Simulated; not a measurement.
# Ni2P2O6, LDA: a self-consistent calculation at fixed positions

Program: an electronic-structure code (development build), plane waves with its own PAW datasets. The cell is a known structure type with other elements put in, at an estimated volume. It was generated, and needn't be a real material.

## Input

Lengths are in Å, energies in eV and positions fractional. Keys for the starting density, mixing and convergence are left out.

```yaml
crystal:
  lattice:
    - [4.78684302, 0.0, 0.0]
    - [-2.39342151, 4.14553041, 0.0]
    - [-2.39342151, 1.38184314, 5.17033744]
  atoms:
    - { symbol: Ni, position: [0.0, 0.0, 0.0], spin: 2.0 }
    - { symbol: Ni, position: [0.5, 0.5, 0.5], spin: -2.0 }
    - { symbol: P, position: [0.25, 0.75, 0.75] }
    - { symbol: P, position: [0.75, 0.25, 0.25] }
    - { symbol: O, position: [0.5278, 0.75, 0.75] }
    - { symbol: O, position: [0.25, 0.0278, 0.75] }
    - { symbol: O, position: [0.9722, 0.4722, 0.75] }
    - { symbol: O, position: [0.4722, 0.25, 0.25] }
    - { symbol: O, position: [0.75, 0.9722, 0.25] }
    - { symbol: O, position: [0.0278, 0.5278, 0.25] }
kpoints:
  mp_grid: { grid: [5, 5, 4], shift: [0.0, 0.0, 0.0] }
magnetization:
  spin_polarized: true
  magnetic_field: -4.21
scf:
  occupations: { method: gaussian, width: 0.0136 }
hamiltonian:
  pseudopotentials: { kind: paw }
  xc: lda
basis:
  ecutwfc: 420
```

## Result

- Free energy: -16319.6592 eV per cell, -1631.9659 eV per atom (its zero depends on the PAW datasets)
- Energy extrapolated to zero smearing: -16319.6585 eV per cell
- Valence electrons: 82
- k-points at the start of the run: 51
- Spin: collinear
- Total spin moment of the cell: about -2.1 μB

Electrons near each atom are the smooth valence density's integral over a sphere (radii in Å: Ni 1.38, P 1.39, O 0.95). The spheres may overlap, only waves up to 11 Å⁻¹ are summed, and the values aren't ionic charges. The spin moments are the program's own, from other spheres that don't overlap.

| Atom | Electrons | Spin moment, μB |
|---|---|---|
| Ni 1 | 17.46 | -0.98 |
| Ni 2 | 17.46 | -0.98 |
| P 3 | 11.97 | 0.00 |
| P 4 | 11.97 | 0.00 |
| O 5 | 6.11 | -0.02 |
| O 6 | 6.11 | -0.02 |
| O 7 | 6.11 | -0.02 |
| O 8 | 6.11 | -0.02 |
| O 9 | 6.11 | -0.02 |
| O 10 | 6.11 | -0.02 |

Long-wave Fourier components of the smooth valence density, as its integral over the cell times exp(-iG·r), in electrons:

| h k l | d, Å | Re | Im |
|---|---|---|---|
| 0 1 1 | 3.656 | 18.5 | 0.00 |
| 1 0 -1 | 3.656 | 18.5 | 0.00 |
| 1 -1 0 | 3.656 | 18.5 | 0.00 |
| 0 1 -1 | 2.832 | 35.1 | 0.00 |
| 1 0 1 | 2.832 | 35.1 | 0.00 |
| 1 -1 -2 | 2.832 | 35.1 | 0.00 |
| 0 0 2 | 2.585 | -1.51 | 0.00 |
| 1 1 0 | 2.393 | 16.1 | 0.00 |
| 1 -2 -1 | 2.393 | 16.1 | 0.00 |
| 2 -1 -1 | 2.393 | 16.1 | 0.00 |
| 1 1 1 | 2.172 | 15.6 | 0.00 |
| 1 1 -1 | 2.172 | -15.6 | 0.00 |
| 1 -2 0 | 2.172 | 15.6 | 0.00 |
| 1 -2 -2 | 2.172 | -15.6 | 0.00 |

This state isn't known to be the ground state.
